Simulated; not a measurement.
# Ba3Si2Al2NClH4, a composed functional: a self-consistent calculation at fixed positions

Program: an electronic-structure code (development build), plane waves with its own PAW datasets. The cell is a stack of two films. It was generated, and needn't be a real material.

## Input

Lengths are in Å, energies in eV and positions fractional. Keys for the starting density, mixing and convergence are left out.

```yaml
crystal:
  lattice:
    - [3.946032, 0.036524, -0.062193]
    - [-0.040482, -4.519646, 0.010452]
    - [-0.234418, -0.035546, 15.134284]
  atoms:
    - { symbol: Ba, position: [0.283002, 0.895237, 0.513556] }
    - { symbol: Si, position: [0.288523, 0.389599, 0.312854] }
    - { symbol: Si, position: [0.287792, 0.393214, 0.715043] }
    - { symbol: Al, position: [0.779766, 0.38971, 0.416823] }
    - { symbol: Al, position: [0.781413, 0.388263, 0.612] }
    - { symbol: Ba, position: [0.283078, 0.38901, 0.038807] }
    - { symbol: Ba, position: [0.788798, 0.889001, 0.237688] }
    - { symbol: "N", position: [0.442076, 0.95023, 0.928991] }
    - { symbol: Cl, position: [0.946054, 0.452201, 0.824189] }
    - { symbol: H, position: [0.590605, 0.096837, 0.961139] }
    - { symbol: H, position: [0.29635, 0.100321, 0.899203] }
    - { symbol: H, position: [0.293151, 0.80098, 0.963485] }
    - { symbol: H, position: [0.591319, 0.803907, 0.898324] }
kpoints:
  mp_grid: { grid: [5, 4, 2], shift: [0.5, 0.5, 0.0] }
magnetization:
  spin_polarized: false
scf:
  occupations: { method: fermi_dirac }
  lower_state_search: "off"
hamiltonian:
  pseudopotentials: { kind: paw }
  xc:
    exchange: { pbe: { weight: 1.0, kappa: 1.271, mu: 0.2515 } }
    correlation: lda
basis:
  ecutwfc: 420
```

## Result

- Free energy: -22158.8510 eV per cell, -1704.5270 eV per atom (its zero depends on the PAW datasets)
- Energy extrapolated to zero smearing: -22158.7306 eV per cell
- Valence electrons: 60
- k-points at the start of the run: 20
- Spin: not polarised

Electrons near each atom are the smooth valence density's integral over a sphere (radii in Å: Ba 1.40, Si 1.40, Al 1.40, N 1.02, Cl 1.28, H 0.66). The spheres may overlap, only waves up to 11 Å⁻¹ are summed, and the values aren't ionic charges.

| Atom | Electrons |
|---|---|
| Ba 1 | 7.48 |
| Si 2 | 3.36 |
| Si 3 | 3.32 |
| Al 4 | 2.13 |
| Al 5 | 2.08 |
| Ba 6 | 7.54 |
| Ba 7 | 7.46 |
| N 8 | 5.78 |
| Cl 9 | 6.33 |
| H 10 | 1.04 |
| H 11 | 1.01 |
| H 12 | 0.97 |
| H 13 | 0.95 |

Long-wave Fourier components of the smooth valence density, as its integral over the cell times exp(-iG·r), in electrons:

| h k l | d, Å | Re | Im |
|---|---|---|---|
| 0 0 1 | 15.129 | 4.43 | -0.55 |
| 0 0 2 | 7.564 | 4.61 | 5.34 |
| 0 0 3 | 5.043 | -1.40 | 7.91 |
| 0 1 0 | 4.519 | -0.51 | -1.01 |
| 0 1 1 | 4.335 | 0.49 | -8.45 |
| 0 1 -1 | 4.325 | -5.80 | 1.60 |
| 1 0 0 | 3.944 | -2.13 | -6.92 |
| 0 1 2 | 3.887 | 4.07 | 0.82 |
| 0 1 -2 | 3.872 | 4.66 | -0.20 |
| 1 0 -1 | 3.846 | -5.89 | -1.79 |
| 1 0 1 | 3.788 | 0.75 | -0.41 |
| 0 0 4 | 3.782 | 9.31 | -2.96 |
| 1 0 -2 | 3.543 | -6.14 | -10.9 |
| 1 0 2 | 3.453 | -8.45 | -11.2 |

This state isn't known to be the ground state.
